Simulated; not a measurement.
# In8Sr4As8, PBE: a self-consistent calculation at fixed positions

Program: an electronic-structure code (development build), plane waves with its own PAW datasets. The cell is strained, with displaced atoms. It was generated, and needn't be a real material.

## Input

Lengths are in Å, energies in eV and positions fractional. Keys for the starting density, mixing and convergence are left out.

```yaml
crystal:
  lattice:
    - [6.263728, 3.57932, -0.005149]
    - [-2.085252, 3.574717, 0.007835]
    - [2.061393, 3.599747, 17.890709]
  atoms:
    - { symbol: In, position: [0.076298, 0.425748, 0.177879] }
    - { symbol: In, position: [0.575751, 0.910287, 0.173158] }
    - { symbol: In, position: [0.504413, 0.146183, 0.679738] }
    - { symbol: In, position: [0.995609, 0.703761, 0.671815] }
    - { symbol: In, position: [0.021848, 0.335663, 0.324999] }
    - { symbol: In, position: [0.51408, 0.814228, 0.326979] }
    - { symbol: In, position: [0.411545, 0.091252, 0.825659] }
    - { symbol: In, position: [0.925915, 0.591374, 0.828151] }
    - { symbol: Sr, position: [0.012419, 0.989912, 0.997853] }
    - { symbol: Sr, position: [0.502188, 0.466545, 0.000265] }
    - { symbol: Sr, position: [0.250509, 0.264836, 0.500147] }
    - { symbol: Sr, position: [0.752577, 0.755479, 0.493588] }
    - { symbol: As, position: [0.362635, 0.685586, 0.616808] }
    - { symbol: As, position: [0.855296, 0.190896, 0.612305] }
    - { symbol: As, position: [0.276258, 0.955479, 0.112414] }
    - { symbol: As, position: [0.781916, 0.472178, 0.104383] }
    - { symbol: As, position: [0.237712, 0.581727, 0.898336] }
    - { symbol: As, position: [0.743934, 0.040128, 0.884634] }
    - { symbol: As, position: [0.122103, 0.810808, 0.385541] }
    - { symbol: As, position: [0.652621, 0.304596, 0.389805] }
kpoints:
  mp_grid: { grid: [3, 5, 1], shift: [0.0, 0.5, 0.0] }
magnetization:
  spin_polarized: false
scf:
  occupations: { method: fermi_dirac }
  lower_state_search: "off"
hamiltonian:
  pseudopotentials: { kind: paw }
  xc: pbe
basis:
  ecutwfc: 420
```

## Result

- Free energy: -97819.2630 eV per cell, -4890.9631 eV per atom (its zero depends on the PAW datasets)
- Energy extrapolated to zero smearing: -97819.2569 eV per cell
- Valence electrons: 264
- k-points at the start of the run: 8
- Spin: not polarised

Electrons near each atom are the smooth valence density's integral over a sphere (radii in Å: In 1.40, Sr 1.40, As 1.40). The spheres may overlap, only waves up to 11 Å⁻¹ are summed, and the values aren't ionic charges.

| Atom | Electrons |
|---|---|
| In 1 | 11.55 |
| In 2 | 11.52 |
| In 3 | 11.59 |
| In 4 | 11.57 |
| In 5 | 11.67 |
| In 6 | 11.51 |
| In 7 | 11.56 |
| In 8 | 11.57 |
| Sr 9 | 8.12 |
| Sr 10 | 8.09 |
| Sr 11 | 8.06 |
| Sr 12 | 8.11 |
| As 13 | 14.18 |
| As 14 | 14.24 |
| As 15 | 14.22 |
| As 16 | 14.18 |
| As 17 | 14.25 |
| As 18 | 14.23 |
| As 19 | 14.28 |
| As 20 | 14.23 |

Long-wave Fourier components of the smooth valence density, as the integral over the cell of the density times exp(-iG·r), in electrons:

| h k l | d, Å | Re | Im |
|---|---|---|---|
| 0 0 1 | 17.889 | 1.37 | 0.01 |
| 0 0 2 | 8.945 | -0.71 | 1.47 |
| 1 0 0 | 7.074 | 3.07 | 0.72 |
| 1 0 1 | 7.070 | -1.26 | -4.95 |
| 1 0 -1 | 6.176 | 0.02 | -1.33 |
| 1 0 2 | 6.169 | 0.00 | 3.80 |
| 0 0 3 | 5.963 | 4.43 | -1.12 |
| 1 0 -2 | 5.084 | 2.12 | -1.98 |
| 1 0 3 | 5.077 | 4.97 | 0.89 |
| 0 0 4 | 4.472 | -90.3 | 3.09 |
| 1 0 -3 | 4.173 | -3.70 | -2.98 |
| 1 0 4 | 4.168 | 0.30 | -4.11 |
| 0 1 1 | 4.113 | -1.10 | 7.14 |
| 0 1 0 | 4.109 | 2.17 | 5.87 |

This state isn't known to be the ground state.
